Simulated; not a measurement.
# Br2Dy2O4H8, PBE: a self-consistent calculation at fixed positions

Program: an electronic-structure code (development build), plane waves with its own PAW datasets. The cell is a known structure type with other elements put in, then strained and with its atoms displaced. It was generated, and needn't be a real material.

## Input

Lengths are in Å, energies in eV and positions fractional. Keys for the starting density, mixing and convergence are left out.

```yaml
crystal:
  lattice:
    - [5.535653, -0.124797, -0.144725]
    - [2.62644, 6.089662, -0.111861]
    - [0.70557, 2.808304, 6.182912]
  atoms:
    - { symbol: Br, position: [0.25193, 0.125096, 0.230682] }
    - { symbol: Br, position: [0.750114, 0.875499, 0.770955] }
    - { symbol: Dy, position: [0.306312, 0.386242, 0.486518] }
    - { symbol: Dy, position: [0.694511, 0.622291, 0.514968] }
    - { symbol: O, position: [0.988443, 0.715382, 0.296722] }
    - { symbol: O, position: [0.010713, 0.280962, 0.709429] }
    - { symbol: O, position: [0.611816, 0.476691, 0.297521] }
    - { symbol: O, position: [0.387511, 0.530826, 0.699595] }
    - { symbol: H, position: [0.972725, 0.869571, 0.31753] }
    - { symbol: H, position: [0.024588, 0.13411, 0.689841] }
    - { symbol: H, position: [0.811051, 0.376386, 0.303269] }
    - { symbol: H, position: [0.190016, 0.633197, 0.697716] }
    - { symbol: H, position: [0.579256, 0.620984, 0.135941] }
    - { symbol: H, position: [0.41511, 0.374515, 0.852535] }
    - { symbol: H, position: [0.965831, 0.775455, 0.127496] }
    - { symbol: H, position: [0.032297, 0.22583, 0.869861] }
kpoints:
  mp_grid: { grid: [4, 3, 3], shift: [0.0, 0.5, 0.0] }
magnetization:
  spin_polarized: false
scf:
  occupations: { method: fermi_dirac }
  lower_state_search: "off"
hamiltonian:
  pseudopotentials: { kind: paw }
  xc: pbe
basis:
  ecutwfc: 420
```

## Result

- Free energy: -29169.6307 eV per cell, -1823.1019 eV per atom (its zero depends on the PAW datasets)
- Energy extrapolated to zero smearing: -29168.9149 eV per cell
- Valence electrons: 86
- k-points at the start of the run: 19
- Spin: not polarised

Electrons near each atom are the smooth valence density's integral over a sphere (radii in Å: Br 1.40, Dy 1.40, O 0.95, H 0.66). The spheres may overlap, only waves up to 11 Å⁻¹ are summed, and the values aren't ionic charges.

| Atom | Electrons |
|---|---|
| Br 1 | 6.07 |
| Br 2 | 6.08 |
| Dy 3 | 18.36 |
| Dy 4 | 18.34 |
| O 5 | 5.96 |
| O 6 | 6.02 |
| O 7 | 5.94 |
| O 8 | 5.95 |
| H 9 | 0.83 |
| H 10 | 0.94 |
| H 11 | 0.87 |
| H 12 | 0.87 |
| H 13 | 0.76 |
| H 14 | 0.76 |
| H 15 | 0.83 |
| H 16 | 0.95 |

Long-wave Fourier components of the smooth valence density, as its integral over the cell times exp(-iG·r), in electrons:

| h k l | d, Å | Re | Im |
|---|---|---|---|
| 0 0 1 | 6.219 | -38.9 | 0.23 |
| 0 1 0 | 5.614 | -31.5 | 0.90 |
| 0 1 1 | 5.404 | 30.0 | -0.78 |
| 1 0 0 | 5.110 | -6.76 | 0.04 |
| 1 1 0 | 4.794 | -11.5 | 0.20 |
| 1 1 1 | 4.384 | 9.27 | -0.36 |
| 1 0 -1 | 4.147 | 11.8 | -0.03 |
| 1 0 1 | 3.775 | 7.39 | 0.14 |
| 0 1 -1 | 3.515 | 22.5 | -0.88 |
| 1 1 -1 | 3.396 | 6.50 | -0.58 |
| 0 1 2 | 3.362 | -15.4 | 0.87 |
| 1 -1 -1 | 3.279 | -2.99 | -0.53 |
| 1 -1 0 | 3.218 | 34.3 | 0.70 |
| 1 2 1 | 3.205 | -19.9 | 1.30 |

This state isn't known to be the ground state.
